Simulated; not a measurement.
# FeF6Rb2Na, PBE: a self-consistent calculation at fixed positions

Program: an electronic-structure code (development build), plane waves with its own PAW datasets. The cell is a slab in vacuum. It was generated, and needn't be a real material.

## Input

Lengths are in Å, energies in eV and positions fractional. Keys for the starting density, mixing and convergence are left out.

```yaml
crystal:
  lattice:
    - [6.136815, 0.0, 0.0]
    - [-2.906676, 5.289785, 0.0]
    - [0.0, 0.0, 20.7422986]
  atoms:
    - { symbol: Fe, position: [0.151228, 0.890583, 0.46996064] }
    - { symbol: F, position: [0.942445, 0.000564, 0.51909779] }
    - { symbol: F, position: [0.452074, 0.045813, 0.53210821] }
    - { symbol: F, position: [0.283078, 0.743479, 0.41579204] }
    - { symbol: F, position: [0.827737, 0.71466, 0.40979065] }
    - { symbol: F, position: [0.264503, 0.146007, 0.41338831] }
    - { symbol: F, position: [0.978761, 0.573156, 0.52940808] }
    - { symbol: Rb, position: [0.456563, 0.539209, 0.52730906] }
    - { symbol: Rb, position: [0.808852, 0.235339, 0.41373903] }
    - { symbol: Na, position: [0.737141, 0.217002, 0.59020935] }
kpoints:
  mp_grid: { grid: [4, 4, 1], shift: [0.5, 0.5, 0.0] }
magnetization:
  spin_polarized: false
scf:
  occupations: { method: fermi_dirac }
  lower_state_search: "off"
hamiltonian:
  pseudopotentials: { kind: paw }
  xc: pbe
efield:
  axis: 3
  dipole_correction: true
basis:
  ecutwfc: 420
```

## Result

- Free energy: -17356.8978 eV per cell, -1735.6898 eV per atom (its zero depends on the PAW datasets)
- Energy extrapolated to zero smearing: -17356.7494 eV per cell
- Valence electrons: 85
- k-points at the start of the run: 8
- Spin: not polarised

Electrons near each atom are the smooth valence density's integral over a sphere (radii in Å: Fe 1.40, F 0.96, Rb 1.40, Na 1.40). The spheres may overlap, only waves up to 11 Å⁻¹ are summed, and the values aren't ionic charges.

| Atom | Electrons |
|---|---|
| Fe 1 | 16.19 |
| F 2 | 6.67 |
| F 3 | 6.70 |
| F 4 | 6.66 |
| F 5 | 6.60 |
| F 6 | 6.68 |
| F 7 | 6.67 |
| Rb 8 | 7.44 |
| Rb 9 | 7.45 |
| Na 10 | 8.43 |

Long-wave Fourier components of the smooth valence density, as its integral over the cell times exp(-iG·r), in electrons:

| h k l | d, Å | Re | Im |
|---|---|---|---|
| 0 0 1 | 20.742 | -77.9 | -8.80 |
| 0 0 2 | 10.371 | 58.8 | 14.2 |
| 0 0 3 | 6.914 | -34.0 | -13.9 |
| 1 0 0 | 5.378 | 11.1 | -5.03 |
| 0 1 0 | 5.290 | 15.8 | 5.16 |
| 1 -1 0 | 5.237 | -10.1 | -18.8 |
| 1 0 1 | 5.206 | -16.8 | 1.83 |
| 1 0 -1 | 5.206 | -4.23 | 10.0 |
| 0 0 4 | 5.186 | 10.4 | 8.30 |
| 0 1 1 | 5.126 | -8.94 | -8.54 |
| 0 1 -1 | 5.126 | -20.9 | -3.19 |
| 1 -1 1 | 5.078 | 3.79 | 14.5 |
| 1 -1 -1 | 5.078 | 13.3 | 21.2 |
| 1 0 2 | 4.774 | 20.2 | -0.94 |

This state isn't known to be the ground state.
